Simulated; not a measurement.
# CoSe4SnCu2, PBE: a self-consistent calculation at fixed positions

Program: an electronic-structure code (development build), plane waves with its own PAW datasets. The cell matches entry 1533615 of the Crystallography Open Database, at 0.996 times its volume per atom.

## Input

Lengths are in Å, energies in eV and positions fractional. Keys for the starting density, mixing and convergence are left out.

```yaml
crystal:
  lattice:
    - [0.0, 5.660692, 0.0]
    - [5.660692, 0.0, 0.0]
    - [2.830346, 2.830346, -5.650404]
  atoms:
    - { symbol: Co, position: [0.0, 0.0, 0.0] }
    - { symbol: Se, position: [0.3702, 0.3702, 0.7384] }
    - { symbol: Se, position: [0.6298, 0.1086, 0.2616] }
    - { symbol: Se, position: [0.8914, 0.8914, 0.7384] }
    - { symbol: Se, position: [0.1086, 0.6298, 0.2616] }
    - { symbol: Sn, position: [0.5, 0.5, 0.0] }
    - { symbol: Cu, position: [0.75, 0.25, 0.5] }
    - { symbol: Cu, position: [0.25, 0.75, 0.5] }
kpoints:
  mp_grid: { grid: [4, 4, 3], shift: [0.5, 0.5, 0.5] }
magnetization:
  spin_polarized: false
scf:
  occupations: { method: fermi_dirac }
  lower_state_search: "off"
hamiltonian:
  pseudopotentials: { kind: paw }
  xc: pbe
total_charge: -1
basis:
  ecutwfc: 420
```

## Result

- Free energy: -46268.9762 eV per cell, -5783.6220 eV per atom (its zero depends on the PAW datasets)
- Energy extrapolated to zero smearing: -46268.8536 eV per cell
- Valence electrons: 134
- k-points at the start of the run: 16
- Spin: not polarised

Electrons near each atom are the smooth valence density's integral over a sphere (radii in Å: Co 1.39, Se 1.40, Sn 1.40, Cu 1.40). The spheres may overlap, only waves up to 11 Å⁻¹ are summed, and the values aren't ionic charges.

| Atom | Electrons |
|---|---|
| Co 1 | 16.57 |
| Se 2 | 15.19 |
| Se 3 | 15.19 |
| Se 4 | 15.19 |
| Se 5 | 15.19 |
| Sn 6 | 12.34 |
| Cu 7 | 18.63 |
| Cu 8 | 18.63 |

Long-wave Fourier components of the smooth valence density, as its integral over the cell times exp(-iG·r), in electrons:

| h k l | d, Å | Re | Im |
|---|---|---|---|
| 0 0 1 | 5.650 | -11.9 | 0.00 |
| 0 1 0 | 5.061 | 6.52 | 0.00 |
| 0 1 1 | 5.061 | 6.53 | 0.00 |
| 1 0 0 | 5.061 | 6.52 | 0.00 |
| 1 0 1 | 5.061 | 6.53 | 0.00 |
| 1 1 1 | 4.003 | -8.07 | 0.00 |
| 1 -1 0 | 4.003 | -8.07 | 0.00 |
| 1 1 0 | 3.266 | 52.0 | 45.5 |
| 1 1 2 | 3.266 | 52.0 | -45.5 |
| 1 -1 1 | 3.266 | 52.0 | 45.5 |
| 1 -1 -1 | 3.266 | 52.0 | -45.5 |
| 0 1 2 | 3.136 | 2.22 | 0.00 |
| 0 1 -1 | 3.136 | 2.22 | 0.00 |
| 1 0 2 | 3.136 | 2.22 | 0.00 |

This state isn't known to be the ground state.
